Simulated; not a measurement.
# O8Pr2Cr2, r2SCAN: a self-consistent calculation at fixed positions

Program: an electronic-structure code (development build), plane waves with its own PAW datasets. The cell is a known structure type with other elements put in, at an estimated volume. It was generated, and needn't be a real material.

## Input

Lengths are in Å, energies in eV and positions fractional. Keys for the starting density, mixing and convergence are left out.

```yaml
crystal:
  lattice:
    - [-3.630295, 3.600435, 3.172269]
    - [3.630295, -3.600435, 3.172269]
    - [3.630295, 3.600435, -3.172269]
  atoms:
    - { symbol: O, position: [0.785, 0.34, 0.055] }
    - { symbol: O, position: [0.785, 0.73, 0.445] }
    - { symbol: O, position: [0.215, 0.27, 0.555] }
    - { symbol: O, position: [0.215, 0.66, 0.945] }
    - { symbol: Pr, position: [0.125, 0.875, 0.25] }
    - { symbol: Pr, position: [0.875, 0.125, 0.75] }
    - { symbol: O, position: [0.634, 0.188, 0.446] }
    - { symbol: O, position: [0.242, 0.188, 0.054] }
    - { symbol: O, position: [0.366, 0.812, 0.554] }
    - { symbol: O, position: [0.758, 0.812, 0.946] }
    - { symbol: Cr, position: [0.625, 0.375, 0.25] }
    - { symbol: Cr, position: [0.375, 0.625, 0.75] }
kpoints:
  mp_grid: { grid: [4, 4, 4], shift: [0.5, 0.5, 0.5] }
magnetization:
  spin_polarized: false
scf:
  occupations: { method: fermi_dirac }
  lower_state_search: standard
hamiltonian:
  pseudopotentials: { kind: paw }
  xc: r2scan
basis:
  ecutwfc: 500
```

## Result

- Free energy: -25219.9975 eV per cell, -2101.6665 eV per atom (its zero depends on the PAW datasets)
- Energy extrapolated to zero smearing: -25219.6786 eV per cell
- Valence electrons: 102
- k-points at the start of the run: 17
- Spin: not polarised

Electrons near each atom are the smooth valence density's integral over a sphere (radii in Å: O 0.95, Pr 1.40, Cr 1.40). The spheres may overlap, only waves up to 11 Å⁻¹ are summed, and the values aren't ionic charges.

| Atom | Electrons |
|---|---|
| O 1 | 5.71 |
| O 2 | 5.71 |
| O 3 | 5.71 |
| O 4 | 5.71 |
| Pr 5 | 10.47 |
| Pr 6 | 10.47 |
| O 7 | 5.69 |
| O 8 | 5.69 |
| O 9 | 5.69 |
| O 10 | 5.69 |
| Cr 11 | 14.97 |
| Cr 12 | 14.97 |

Long-wave Fourier components of the smooth valence density, as its integral over the cell times exp(-iG·r), in electrons:

| h k l | d, Å | Re | Im |
|---|---|---|---|
| 0 1 0 | 4.777 | -2.61 | 0.00 |
| 1 0 -1 | 4.777 | -2.61 | 0.00 |
| 0 1 -1 | 4.760 | 5.70 | 0.00 |
| 1 0 0 | 4.760 | -5.70 | 0.00 |
| 1 -1 -1 | 3.630 | 38.8 | 0.00 |
| 1 -1 1 | 3.600 | -38.4 | 0.00 |
| 1 1 -1 | 3.172 | 3.55 | 0.00 |
| 0 1 1 | 2.887 | -13.6 | 0.00 |
| 1 0 -2 | 2.887 | 13.6 | 0.00 |
| 1 -2 0 | 2.887 | 13.6 | 0.00 |
| 2 -1 -1 | 2.887 | -13.6 | 0.00 |
| 0 1 -2 | 2.875 | 16.2 | 0.00 |
| 1 0 1 | 2.875 | 16.2 | 0.00 |
| 1 -2 1 | 2.875 | 16.2 | 0.00 |

This state isn't known to be the ground state.
